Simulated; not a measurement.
# GeRh5, PBE: a self-consistent calculation at fixed positions

Program: an electronic-structure code (development build), plane waves with its own PAW datasets. The cell is a known structure type with other elements put in, at an estimated volume. It was generated, and needn't be a real material.

## Input

Lengths are in Å, energies in eV and positions fractional. Keys for the starting density, mixing and convergence are left out.

```yaml
crystal:
  lattice:
    - [2.511986, 4.350882, 0.0]
    - [-2.511986, 4.350882, 0.0]
    - [0.0, 0.0, 4.198059]
  atoms:
    - { symbol: Ge, position: [0.0, 0.0, 0.0] }
    - { symbol: Rh, position: [0.5, 0.5, 0.5] }
    - { symbol: Rh, position: [0.5, 0.0, 0.5] }
    - { symbol: Rh, position: [0.0, 0.5, 0.5] }
    - { symbol: Rh, position: [0.3333, 0.3334, 0.0] }
    - { symbol: Rh, position: [0.6666, 0.6667, 0.0] }
kpoints:
  mp_grid: { grid: [4, 4, 4], shift: [0.0, 0.0, 0.5] }
magnetization:
  spin_polarized: false
scf:
  occupations: { method: fermi_dirac, width: 0.033 }
  lower_state_search: "off"
hamiltonian:
  pseudopotentials: { kind: paw }
  xc: pbe
basis:
  ecutwfc: 420
```

## Result

- Free energy: -36306.6765 eV per cell, -6051.1128 eV per atom (its zero depends on the PAW datasets)
- Energy extrapolated to zero smearing: -36306.6592 eV per cell
- Valence electrons: 99
- k-points at the start of the run: 14
- Spin: not polarised

Electrons near each atom are the smooth valence density's integral over a sphere (radii in Å: Ge 1.40, Rh 1.40). The spheres may overlap, only waves up to 11 Å⁻¹ are summed, and the values aren't ionic charges.

| Atom | Electrons |
|---|---|
| Ge 1 | 12.53 |
| Rh 2 | 16.64 |
| Rh 3 | 16.64 |
| Rh 4 | 16.64 |
| Rh 5 | 16.49 |
| Rh 6 | 16.49 |

Long-wave Fourier components of the smooth valence density, as its integral over the cell times exp(-iG·r), in electrons:

| h k l | d, Å | Re | Im |
|---|---|---|---|
| 0 1 0 | 4.351 | -15.5 | 0.00 |
| 1 0 0 | 4.351 | -15.5 | 0.00 |
| 1 1 0 | 4.351 | -15.5 | 0.00 |
| 0 0 1 | 4.198 | -2.00 | 0.00 |
| 0 1 1 | 3.021 | 9.54 | 0.00 |
| 0 1 -1 | 3.021 | 9.54 | 0.00 |
| 1 0 1 | 3.021 | 9.54 | 0.00 |
| 1 0 -1 | 3.021 | 9.54 | 0.00 |
| 1 1 1 | 3.021 | 9.55 | 0.00 |
| 1 1 -1 | 3.021 | 9.55 | 0.00 |
| 1 -1 0 | 2.512 | 17.4 | 0.01 |
| 1 2 0 | 2.512 | 17.4 | -0.01 |
| 2 1 0 | 2.512 | 17.4 | 0.01 |
| 0 2 0 | 2.175 | 22.7 | 0.00 |

This state isn't known to be the ground state.
